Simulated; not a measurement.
# I4SiCu, r2SCAN: a self-consistent calculation at fixed positions

Program: an electronic-structure code (development build), plane waves with its own PAW datasets. The cell is a known structure type with other elements put in, at an estimated volume. It was generated, and needn't be a real material.

## Input

Lengths are in Å, energies in eV and positions fractional. Keys for the starting density, mixing and convergence are left out.

```yaml
crystal:
  lattice:
    - [0.0, 6.049903, 0.0]
    - [6.049903, 0.0, 0.0]
    - [3.024951, 3.024951, -5.680245]
  atoms:
    - { symbol: I, position: [0.63705, 0.62495, 0.24778] }
    - { symbol: I, position: [0.37505, 0.88483, 0.75222] }
    - { symbol: I, position: [0.11517, 0.12727, 0.24778] }
    - { symbol: I, position: [0.87273, 0.36295, 0.75222] }
    - { symbol: Si, position: [0.75, 0.25, 0.5] }
    - { symbol: Cu, position: [0.5, 0.5, 0.0] }
kpoints:
  mp_grid: { grid: [4, 4, 3], shift: [0.0, 0.0, 0.0] }
magnetization:
  spin_polarized: false
scf:
  occupations: { method: fermi_dirac }
  lower_state_search: "off"
hamiltonian:
  pseudopotentials: { kind: paw }
  xc: r2scan
basis:
  ecutwfc: 500
```

## Result

- Free energy: -37382.9979 eV per cell, -6230.4997 eV per atom (its zero depends on the PAW datasets)
- Energy extrapolated to zero smearing: -37382.9424 eV per cell
- Valence electrons: 91
- k-points at the start of the run: 26
- Spin: not polarised

Electrons near each atom are the smooth valence density's integral over a sphere (radii in Å: I 1.40, Si 1.40, Cu 1.40). The spheres may overlap, only waves up to 11 Å⁻¹ are summed, and the values aren't ionic charges.

| Atom | Electrons |
|---|---|
| I 1 | 15.15 |
| I 2 | 15.15 |
| I 3 | 15.15 |
| I 4 | 15.15 |
| Si 5 | 3.28 |
| Cu 6 | 18.49 |

Long-wave Fourier components of the smooth valence density, as its integral over the cell times exp(-iG·r), in electrons:

| h k l | d, Å | Re | Im |
|---|---|---|---|
| 0 0 1 | 5.680 | 15.6 | 0.00 |
| 0 1 0 | 5.340 | -16.0 | -4.00 |
| 0 1 1 | 5.340 | -16.0 | 4.00 |
| 1 0 0 | 5.340 | -16.0 | 4.00 |
| 1 0 1 | 5.340 | -16.0 | -4.00 |
| 1 1 1 | 4.278 | 14.5 | 0.00 |
| 1 -1 0 | 4.278 | 14.5 | 0.00 |
| 1 1 2 | 3.417 | 16.7 | 44.7 |
| 1 1 0 | 3.417 | 16.7 | -44.7 |
| 1 -1 1 | 3.417 | 16.7 | -44.7 |
| 1 -1 -1 | 3.417 | 16.7 | 44.7 |
| 0 1 2 | 3.210 | -15.9 | 0.13 |
| 1 0 2 | 3.210 | -15.9 | -0.13 |
| 0 1 -1 | 3.210 | -15.9 | -0.13 |

This state isn't known to be the ground state.
